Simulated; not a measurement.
# Zr2Cu2P2S4, BLYP: a self-consistent calculation at fixed positions

Program: an electronic-structure code (development build), plane waves with its own PAW datasets. The cell is a known structure type with other elements put in, at an estimated volume. It was generated, and needn't be a real material.

## Input

Lengths are in Å, energies in eV and positions fractional. Keys for the starting density, mixing and convergence are left out.

```yaml
crystal:
  lattice:
    - [3.691999, 0.0, 0.0]
    - [1.845999, -7.802739, 0.0]
    - [0.0, 0.0, -5.752283]
  atoms:
    - { symbol: Zr, position: [0.233, 0.64, 0.75] }
    - { symbol: Zr, position: [0.873, 0.36, 0.25] }
    - { symbol: Cu, position: [0.506, 0.092, 0.751] }
    - { symbol: Cu, position: [0.598, 0.908, 0.251] }
    - { symbol: P, position: [0.282, 0.54, 0.133] }
    - { symbol: P, position: [0.822, 0.46, 0.633] }
    - { symbol: S, position: [0.466, 0.168, 0.35] }
    - { symbol: S, position: [0.634, 0.832, 0.85] }
    - { symbol: S, position: [0.166, 0.768, 0.35] }
    - { symbol: S, position: [0.934, 0.232, 0.85] }
kpoints:
  mp_grid: { grid: [5, 3, 3], shift: [0.0, 0.5, 0.0] }
magnetization:
  spin_polarized: false
scf:
  occupations: { method: gaussian, width: 0.0691 }
  lower_state_search: "off"
hamiltonian:
  pseudopotentials: { kind: paw }
  xc: blyp
basis:
  ecutwfc: 420
```

## Result

- Free energy: -26809.8634 eV per cell, -2680.9863 eV per atom (its zero depends on the PAW datasets)
- Energy extrapolated to zero smearing: -26809.8617 eV per cell
- Valence electrons: 96
- k-points at the start of the run: 23
- Spin: not polarised

Electrons near each atom are the smooth valence density's integral over a sphere (radii in Å: Zr 1.40, Cu 1.40, P 1.39, S 1.32). The spheres may overlap, only waves up to 11 Å⁻¹ are summed, and the values aren't ionic charges.

| Atom | Electrons |
|---|---|
| Zr 1 | 10.51 |
| Zr 2 | 10.51 |
| Cu 3 | 19.06 |
| Cu 4 | 19.06 |
| P 5 | 5.20 |
| P 6 | 5.20 |
| S 7 | 5.73 |
| S 8 | 5.73 |
| S 9 | 5.65 |
| S 10 | 5.65 |

Long-wave Fourier components of the smooth valence density, as its integral over the cell times exp(-iG·r), in electrons:

| h k l | d, Å | Re | Im |
|---|---|---|---|
| 0 1 0 | 7.803 | 15.0 | 0.00 |
| 0 1 1 | 4.630 | 7.02 | 0.47 |
| 0 1 -1 | 4.630 | -7.02 | 0.47 |
| 0 2 0 | 3.901 | 3.98 | 0.00 |
| 1 1 0 | 3.593 | -22.9 | 7.72 |
| 1 0 0 | 3.593 | -22.9 | 7.72 |
| 0 2 1 | 3.229 | 35.7 | 0.59 |
| 0 2 -1 | 3.229 | -35.7 | 0.59 |
| 1 0 1 | 3.047 | 11.0 | -2.64 |
| 1 0 -1 | 3.047 | -10.4 | 4.89 |
| 1 1 1 | 3.047 | -11.0 | 2.64 |
| 1 1 -1 | 3.047 | 10.4 | -4.89 |
| 1 2 0 | 3.011 | -32.9 | 11.2 |
| 1 -1 0 | 3.011 | -32.9 | 11.2 |

This state isn't known to be the ground state.
